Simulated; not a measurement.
# Ge4Fe5BLi, r2SCAN: a self-consistent calculation at fixed positions

Program: an electronic-structure code (development build), plane waves with its own PAW datasets. The cell is a crystal's, with a point defect. It was generated, and needn't be a real material.

## Input

Lengths are in Å, energies in eV and positions fractional. Keys for the starting density, mixing and convergence are left out.

```yaml
crystal:
  lattice:
    - [0.035416, 4.865526, 0.050064]
    - [4.265127, -2.402089, -0.050929]
    - [2.890573, -0.044606, -6.220599]
  atoms:
    - { symbol: Ge, position: [0.279178, 0.645296, 0.476977] }
    - { symbol: Ge, position: [0.653379, 0.329448, 0.496516] }
    - { symbol: Ge, position: [0.13204, 0.295852, 0.853675] }
    - { symbol: Ge, position: [0.886292, 0.740863, 0.099062] }
    - { symbol: Fe, position: [0.43616, 0.826029, 0.172494] }
    - { symbol: B, position: [0.575981, 0.189967, 0.777333] }
    - { symbol: Li, position: [0.016946, 0.025806, 0.486327] }
    - { symbol: Fe, position: [0.619611, 0.752685, 0.815247] }
    - { symbol: Fe, position: [0.864041, 0.232504, 0.216202] }
    - { symbol: Fe, position: [0.372619, 0.282166, 0.184601] }
    - { symbol: Fe, position: [0.110577, 0.684708, 0.824845] }
kpoints:
  mp_grid: { grid: [4, 5, 3], shift: [0.5, 0.0, 0.0] }
magnetization:
  spin_polarized: false
scf:
  occupations: { method: fermi_dirac }
  lower_state_search: "off"
hamiltonian:
  pseudopotentials: { kind: paw }
  xc: r2scan
basis:
  ecutwfc: 500
```

## Result

- Free energy: -39988.9402 eV per cell, -3635.3582 eV per atom (its zero depends on the PAW datasets)
- Energy extrapolated to zero smearing: -39988.7040 eV per cell
- Valence electrons: 142
- k-points at the start of the run: 30
- Spin: not polarised

Electrons near each atom are the smooth valence density's integral over a sphere (radii in Å: Ge 1.40, Fe 1.40, B 1.15, Li 1.40). The spheres may overlap, only waves up to 11 Å⁻¹ are summed, and the values aren't ionic charges.

| Atom | Electrons |
|---|---|
| Ge 1 | 13.77 |
| Ge 2 | 13.54 |
| Ge 3 | 14.27 |
| Ge 4 | 13.83 |
| Fe 5 | 16.63 |
| B 6 | 2.95 |
| Li 7 | 3.65 |
| Fe 8 | 16.17 |
| Fe 9 | 16.30 |
| Fe 10 | 16.19 |
| Fe 11 | 16.60 |

Long-wave Fourier components of the smooth valence density, as its integral over the cell times exp(-iG·r), in electrons:

| h k l | d, Å | Re | Im |
|---|---|---|---|
| 0 0 1 | 6.202 | 19.0 | -11.4 |
| 0 1 1 | 4.184 | -12.2 | 2.66 |
| 1 0 0 | 4.160 | -4.19 | -6.26 |
| 1 -1 0 | 4.079 | -10.1 | 12.9 |
| 0 1 0 | 3.872 | -13.1 | 8.18 |
| 1 -1 -1 | 3.865 | 18.3 | -0.87 |
| 1 0 1 | 3.853 | 14.5 | 9.13 |
| 0 1 2 | 3.169 | -13.5 | -6.87 |
| 1 0 -1 | 3.160 | 5.57 | -10.9 |
| 0 0 2 | 3.101 | -19.9 | -0.72 |
| 1 -1 1 | 3.082 | 9.70 | 8.77 |
| 1 -1 -2 | 2.820 | 12.7 | -13.4 |
| 0 1 -1 | 2.792 | 22.6 | 18.1 |
| 1 0 2 | 2.785 | 10.3 | 11.8 |

This state isn't known to be the ground state.
